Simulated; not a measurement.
# GeCs3, a composed functional: a self-consistent calculation at fixed positions

Program: an electronic-structure code (development build), plane waves with its own PAW datasets. The cell is a known structure type with other elements put in, at an estimated volume. It was generated, and needn't be a real material.

## Input

Lengths are in Å, energies in eV and positions fractional. Keys for the starting density, mixing and convergence are left out.

```yaml
crystal:
  lattice:
    - [5.480218, 0.0, 0.0]
    - [0.0, 5.480218, 0.0]
    - [0.0, 0.0, 5.480218]
  atoms:
    - { symbol: Ge, position: [0.0, 0.0, 0.0] }
    - { symbol: Cs, position: [0.0, 0.5, 0.5] }
    - { symbol: Cs, position: [0.5, 0.0, 0.5] }
    - { symbol: Cs, position: [0.5, 0.5, 0.0] }
kpoints:
  mp_grid: { grid: [2, 2, 2], shift: [0, 0, 0] }
magnetization:
  spin_polarized: false
scf:
  occupations: { method: fermi_dirac, width: 0.0619 }
hamiltonian:
  pseudopotentials: { kind: paw }
  xc:
    exchange: pbe
    correlation: pbe
    exx: [{ coeff: 0.151, omega: 0.644 }, { coeff: 0.082 }]
basis:
  ecutwfc: 420
```

## Result

The hybrid ran on the mesh above. Its free energy and density were then corrected to a 4×4×4 mesh, by adding the change that a PBE run showed between the two meshes.

- Free energy: -21313.8363 eV per cell, -5328.4591 eV per atom (its zero depends on the PAW datasets)
- Valence electrons: 41
- k-points at the start of the run: 4
- Spin: not polarised

Electrons near each atom are the smooth valence density's integral over a sphere (radii in Å: Ge 1.40, Cs 1.40). The spheres may overlap, only waves up to 11 Å⁻¹ are summed, and the values aren't ionic charges.

| Atom | Electrons |
|---|---|
| Ge 1 | 12.63 |
| Cs 2 | 6.71 |
| Cs 3 | 6.71 |
| Cs 4 | 6.71 |

Long-wave Fourier components of the smooth valence density, as its integral over the cell times exp(-iG·r), in electrons:

| h k l | d, Å | Re | Im |
|---|---|---|---|
| 0 0 1 | 5.480 | 6.45 | 0.00 |
| 0 1 0 | 5.480 | 6.45 | 0.00 |
| 1 0 0 | 5.480 | 6.45 | 0.00 |
| 0 1 1 | 3.875 | 6.53 | 0.00 |
| 0 1 -1 | 3.875 | 6.53 | 0.00 |
| 1 0 1 | 3.875 | 6.53 | 0.00 |
| 1 0 -1 | 3.875 | 6.53 | 0.00 |
| 1 1 0 | 3.875 | 6.53 | 0.00 |
| 1 -1 0 | 3.875 | 6.53 | 0.00 |
| 1 1 1 | 3.164 | 19.7 | 0.00 |
| 1 1 -1 | 3.164 | 19.7 | 0.00 |
| 1 -1 1 | 3.164 | 19.7 | 0.00 |
| 1 -1 -1 | 3.164 | 19.7 | 0.00 |
| 0 0 2 | 2.740 | 16.3 | 0.00 |

This state isn't known to be the ground state.
